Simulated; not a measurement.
# Pt4Na2, PBEsol: a self-consistent calculation at fixed positions

Program: an electronic-structure code (development build), plane waves with its own PAW datasets. The cell matches entry 2020042 of the Crystallography Open Database, at 1.029 times its volume per atom.

## Input

Lengths are in Å, energies in eV and positions fractional. Keys for the starting density, mixing and convergence are left out.

```yaml
crystal:
  lattice:
    - [0.0, 3.77693, 3.77693]
    - [3.77693, 0.0, 3.77693]
    - [3.77693, 3.77693, 0.0]
  atoms:
    - { symbol: Pt, position: [0.5, 0.5, 0.5] }
    - { symbol: Pt, position: [0.0, 0.5, 0.5] }
    - { symbol: Pt, position: [0.5, 0.5, 0.0] }
    - { symbol: Pt, position: [0.5, 0.0, 0.5] }
    - { symbol: Na, position: [0.125, 0.125, 0.125] }
    - { symbol: Na, position: [0.875, 0.875, 0.875] }
kpoints:
  mp_grid: { grid: [4, 4, 4], shift: [0.0, 0.0, 0.0] }
magnetization:
  spin_polarized: false
scf:
  occupations: { method: gaussian, width: 0.2139 }
  lower_state_search: "off"
hamiltonian:
  pseudopotentials: { kind: paw }
  xc: pbesol
basis:
  ecutwfc: 420
```

## Result

- Free energy: -52488.4644 eV per cell, -8748.0774 eV per atom (its zero depends on the PAW datasets)
- Energy extrapolated to zero smearing: -52488.4158 eV per cell
- Valence electrons: 90
- k-points at the start of the run: 8
- Spin: not polarised

Electrons near each atom are the smooth valence density's integral over a sphere (radii in Å: Pt 1.40, Na 1.40). The spheres may overlap, only waves up to 11 Å⁻¹ are summed, and the values aren't ionic charges.

| Atom | Electrons |
|---|---|
| Pt 1 | 17.04 |
| Pt 2 | 17.04 |
| Pt 3 | 17.04 |
| Pt 4 | 17.04 |
| Na 5 | 8.37 |
| Na 6 | 8.37 |

Long-wave Fourier components of the smooth valence density, as its integral over the cell times exp(-iG·r), in electrons:

| h k l | d, Å | Re | Im |
|---|---|---|---|
| 0 0 1 | 4.361 | -17.2 | 0.00 |
| 0 1 0 | 4.361 | -17.2 | 0.00 |
| 1 0 0 | 4.361 | -17.2 | 0.00 |
| 1 1 1 | 4.361 | 17.2 | 0.00 |
| 0 1 -1 | 2.671 | 12.5 | 0.00 |
| 1 0 -1 | 2.671 | 12.5 | 0.00 |
| 1 1 2 | 2.671 | -12.5 | 0.00 |
| 1 2 1 | 2.671 | -12.5 | 0.00 |
| 1 -1 0 | 2.671 | 12.5 | 0.00 |
| 2 1 1 | 2.671 | -12.5 | 0.00 |
| 0 1 2 | 2.278 | -23.9 | 0.00 |
| 0 2 1 | 2.278 | -23.9 | 0.00 |
| 1 0 2 | 2.278 | -23.9 | 0.00 |
| 1 1 -1 | 2.278 | 23.9 | 0.00 |

This state isn't known to be the ground state.
